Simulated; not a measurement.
# Zn2Al2Se4, PBEsol: a self-consistent calculation at fixed positions

Program: an electronic-structure code (development build), plane waves with its own PAW datasets. The cell is a known structure type with other elements put in, at an estimated volume, with no exact symmetry. It was generated, and needn't be a real material.

## Input

Lengths are in Å, energies in eV and positions fractional. Keys for the starting density, mixing and convergence are left out.

```yaml
crystal:
  lattice:
    - [0.02452505, 5.6658666, 0.02410658]
    - [5.66054095, 0.02452505, -0.03114067]
    - [2.87058497, 2.82348115, -5.07968141]
  atoms:
    - { symbol: Zn, position: [0.950285, 0.007448, 0.026642] }
    - { symbol: Zn, position: [0.738528, 0.192225, 0.490581] }
    - { symbol: Al, position: [0.514982, 0.50531, 0.990389] }
    - { symbol: Al, position: [0.240044, 0.698029, 0.518399] }
    - { symbol: Se, position: [0.353315, 0.419654, 0.737537] }
    - { symbol: Se, position: [0.581328, 0.10404, 0.249548] }
    - { symbol: Se, position: [0.862026, 0.828536, 0.797949] }
    - { symbol: Se, position: [0.139923, 0.678796, 0.232138] }
kpoints:
  mp_grid: { grid: [4, 4, 4], shift: [0.0, 0.5, 0.0] }
magnetization:
  spin_polarized: false
scf:
  occupations: { method: fermi_dirac }
  lower_state_search: "off"
hamiltonian:
  pseudopotentials: { kind: paw }
  xc: pbesol
basis:
  ecutwfc: 420
```

## Result

- Free energy: -29307.2814 eV per cell, -3663.4102 eV per atom (its zero depends on the PAW datasets)
- Energy extrapolated to zero smearing: -29307.2137 eV per cell
- Valence electrons: 94
- k-points at the start of the run: 32
- Spin: not polarised

Electrons near each atom are the smooth valence density's integral over a sphere (radii in Å: Zn 1.40, Al 1.40, Se 1.40). The spheres may overlap, only waves up to 11 Å⁻¹ are summed, and the values aren't ionic charges.

| Atom | Electrons |
|---|---|
| Zn 1 | 11.69 |
| Zn 2 | 11.22 |
| Al 3 | 2.58 |
| Al 4 | 3.21 |
| Se 5 | 15.43 |
| Se 6 | 15.46 |
| Se 7 | 15.37 |
| Se 8 | 15.25 |

Long-wave Fourier components of the smooth valence density, as its integral over the cell times exp(-iG·r), in electrons:

| h k l | d, Å | Re | Im |
|---|---|---|---|
| 0 0 1 | 5.076 | 4.42 | -2.61 |
| 0 1 1 | 4.967 | 5.88 | 0.33 |
| 1 0 0 | 4.965 | 4.97 | 7.64 |
| 1 0 1 | 4.929 | 11.3 | -0.87 |
| 0 1 0 | 4.920 | 11.2 | 0.89 |
| 1 1 1 | 4.022 | -0.61 | -3.06 |
| 1 -1 0 | 3.987 | -1.10 | 4.01 |
| 1 -1 -1 | 3.157 | 24.6 | -43.0 |
| 1 1 2 | 3.155 | 16.9 | -39.6 |
| 1 1 0 | 3.150 | 15.0 | 48.1 |
| 1 -1 1 | 3.114 | 12.4 | 40.5 |
| 0 1 2 | 2.919 | 8.11 | -10.3 |
| 1 0 -1 | 2.916 | 12.5 | -4.45 |
| 1 0 2 | 2.894 | 1.79 | 15.5 |

This state isn't known to be the ground state.
